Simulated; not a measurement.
# Cu2Al2O4, PBE +U: a self-consistent calculation at fixed positions

Program: an electronic-structure code (development build), plane waves with its own PAW datasets. The cell matches entry 1531583 of the Crystallography Open Database, at 0.998 times its volume per atom.

## Input

Lengths are in Å, energies in eV and positions fractional. Keys for the starting density, mixing and convergence are left out.

```yaml
crystal:
  lattice:
    - [2.81680839, 0.0, 0.0]
    - [-1.4084042, 2.43943201, 0.0]
    - [0.0, 0.0, 11.26393613]
  atoms:
    - { symbol: Cu, position: [0.3333, 0.6667, 0.25] }
    - { symbol: Cu, position: [0.6666, 0.3333, 0.75] }
    - { symbol: Al, position: [0.0, 0.0, 0.0] }
    - { symbol: Al, position: [0.0, 0.0, 0.5] }
    - { symbol: O, position: [0.3333, 0.6667, 0.0843] }
    - { symbol: O, position: [0.6666, 0.3333, 0.5843] }
    - { symbol: O, position: [0.3333, 0.6667, 0.4157] }
    - { symbol: O, position: [0.6667, 0.3334, 0.9157] }
kpoints:
  mp_grid: { grid: [7, 7, 2], shift: [0.0, 0.0, 0.0] }
magnetization:
  spin_polarized: true
scf:
  occupations: { method: fermi_dirac }
hamiltonian:
  pseudopotentials: { kind: paw }
  xc: pbe
  hubbard:
    projectors: all-electron-ortho-atomic
    sites: [{ species: Cu, l: d, u_eff: 3.96 }]
basis:
  ecutwfc: 420
```

## Result

- Free energy: -16600.3968 eV per cell, -2075.0496 eV per atom (its zero depends on the PAW datasets)
- Energy extrapolated to zero smearing: -16600.3968 eV per cell
- Valence electrons: 68
- k-points at the start of the run: 50
- Spin: collinear, with every site's spin moment under 0.01 μB

Electrons near each atom are the smooth valence density's integral over a sphere (radii in Å: Cu 1.40, Al 1.40, O 0.95). The spheres may overlap, only waves up to 11 Å⁻¹ are summed, and the values aren't ionic charges.

| Atom | Electrons |
|---|---|
| Cu 1 | 18.97 |
| Cu 2 | 18.97 |
| Al 3 | 4.22 |
| Al 4 | 4.22 |
| O 5 | 5.89 |
| O 6 | 5.89 |
| O 7 | 5.89 |
| O 8 | 5.89 |

Long-wave Fourier components of the smooth valence density, as its integral over the cell times exp(-iG·r), in electrons:

| h k l | d, Å | Re | Im |
|---|---|---|---|
| 0 0 2 | 5.632 | -20.3 | 0.00 |
| 0 0 4 | 2.816 | 20.2 | 0.00 |
| 0 1 0 | 2.439 | -20.5 | 0.00 |
| 1 -1 0 | 2.439 | -20.5 | -0.01 |
| 1 0 0 | 2.439 | -20.5 | -0.01 |
| 0 1 1 | 2.384 | 28.9 | 0.00 |
| 0 1 -1 | 2.384 | -28.9 | 0.00 |
| 1 -1 1 | 2.384 | 28.9 | 0.01 |
| 1 -1 -1 | 2.384 | -28.9 | -0.01 |
| 1 0 1 | 2.384 | -28.9 | -0.01 |
| 1 0 -1 | 2.384 | 28.9 | 0.01 |
| 0 1 2 | 2.239 | 8.95 | 0.00 |
| 0 1 -2 | 2.239 | 8.95 | 0.00 |
| 1 -1 2 | 2.239 | 8.96 | 0.00 |

This state isn't known to be the ground state.
